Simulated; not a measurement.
# Tl, a composed functional: a self-consistent calculation at fixed positions

Program: an electronic-structure code (development build), plane waves with its own PAW datasets. The system is an isolated atom, molecule or cluster in a periodic box.

## Input

Lengths are in Å, energies in eV and positions fractional. Keys for the starting density, mixing and convergence are left out.

```yaml
crystal:
  lattice:
    - [10.145681, 0.0, 0.0]
    - [0.0, 10.145681, 0.0]
    - [0.0, 0.0, 10.145681]
  atoms:
    - { symbol: Tl, position: [0.5, 0.5, 0.5], spin: 1.0 }
kpoints:
  mp_grid: { grid: [1, 1, 1], shift: [0, 0, 0] }
magnetization:
  spin_polarized: true
scf:
  occupations: { method: fermi_dirac }
hamiltonian:
  pseudopotentials: { kind: paw }
  xc:
    exchange: pbe
    correlation: pbe
    exx: { coeff: 0.236, omega: 0.236 }
basis:
  ecutwfc: 420
```

## Result

- Free energy: -11445.4589 eV per cell, -11445.4589 eV per atom (its zero depends on the PAW datasets)
- Energy extrapolated to zero smearing: -11445.4439 eV per cell
- Valence electrons: 13
- k-points at the start of the run: 1
- Spin: collinear
- Total spin moment of the cell: about 1.0 μB

Electrons near each atom are the smooth valence density's integral over a sphere (radii in Å: Tl 1.40). The spheres may overlap, only waves up to 11 Å⁻¹ are summed, and the values aren't ionic charges. The spin moments are the program's own, from other spheres that don't overlap.

| Atom | Electrons | Spin moment, μB |
|---|---|---|
| Tl 1 | 11.14 | 0.99 |

Long-wave Fourier components of the smooth valence density, as its integral over the cell times exp(-iG·r), in electrons:

| h k l | d, Å | Re | Im |
|---|---|---|---|
| 0 0 1 | 10.146 | -12.1 | 0.00 |
| 0 1 0 | 10.146 | -12.1 | 0.00 |
| 1 0 0 | 10.146 | -12.1 | 0.00 |
| 0 1 1 | 7.174 | 11.2 | 0.00 |
| 0 1 -1 | 7.174 | 11.5 | 0.00 |
| 1 0 1 | 7.174 | 11.5 | 0.00 |
| 1 0 -1 | 7.174 | 11.2 | 0.00 |
| 1 1 0 | 7.174 | 11.5 | 0.00 |
| 1 -1 0 | 7.174 | 11.2 | 0.00 |
| 1 1 1 | 5.858 | -10.8 | 0.00 |
| 1 1 -1 | 5.858 | -10.8 | 0.00 |
| 1 -1 1 | 5.858 | -10.8 | 0.00 |
| 1 -1 -1 | 5.858 | -10.3 | 0.00 |
| 0 0 2 | 5.073 | 10.1 | 0.00 |

This state isn't known to be the ground state.
